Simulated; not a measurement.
# CdI, PBE: a self-consistent calculation at fixed positions

Program: an electronic-structure code (development build), plane waves with its own PAW datasets. The cell is a known structure type with other elements put in, at an estimated volume. It was generated, and needn't be a real material.

## Input

Lengths are in Å, energies in eV and positions fractional. Keys for the starting density, mixing and convergence are left out.

```yaml
crystal:
  lattice:
    - [0.0, 3.327701, 3.327701]
    - [3.327701, 0.0, 3.327701]
    - [3.327701, 3.327701, 0.0]
  atoms:
    - { symbol: Cd, position: [0.0, 0.0, 0.0] }
    - { symbol: I, position: [0.5, 0.5, 0.5] }
kpoints:
  mp_grid: { grid: [5, 5, 5], shift: [0.0, 0.0, 0.0] }
magnetization:
  spin_polarized: false
scf:
  occupations: { method: fermi_dirac }
  lower_state_search: "off"
hamiltonian:
  pseudopotentials: { kind: paw }
  xc: pbe
basis:
  ecutwfc: 420
```

## Result

- Free energy: -15767.7261 eV per cell, -7883.8631 eV per atom (its zero depends on the PAW datasets)
- Energy extrapolated to zero smearing: -15767.6986 eV per cell
- Valence electrons: 37
- k-points at the start of the run: 10
- Spin: not polarised

Electrons near each atom are the smooth valence density's integral over a sphere (radii in Å: Cd 1.40, I 1.40). The spheres may overlap, only waves up to 11 Å⁻¹ are summed, and the values aren't ionic charges.

| Atom | Electrons |
|---|---|
| Cd 1 | 18.54 |
| I 2 | 15.03 |

Long-wave Fourier components of the smooth valence density, as its integral over the cell times exp(-iG·r), in electrons:

| h k l | d, Å | Re | Im |
|---|---|---|---|
| 0 0 1 | 3.842 | 3.30 | 0.00 |
| 0 1 0 | 3.842 | 3.30 | 0.00 |
| 1 0 0 | 3.842 | 3.30 | 0.00 |
| 1 1 1 | 3.842 | 3.30 | 0.00 |
| 0 1 1 | 3.328 | 25.3 | 0.00 |
| 1 0 1 | 3.328 | 25.3 | 0.00 |
| 1 1 0 | 3.328 | 25.3 | 0.00 |
| 0 1 -1 | 2.353 | 19.0 | 0.00 |
| 1 0 -1 | 2.353 | 19.0 | 0.00 |
| 1 1 2 | 2.353 | 19.0 | 0.00 |
| 1 2 1 | 2.353 | 19.0 | 0.00 |
| 1 -1 0 | 2.353 | 19.0 | 0.00 |
| 2 1 1 | 2.353 | 19.0 | 0.00 |
| 1 1 -1 | 2.007 | 2.84 | 0.00 |

This state isn't known to be the ground state.
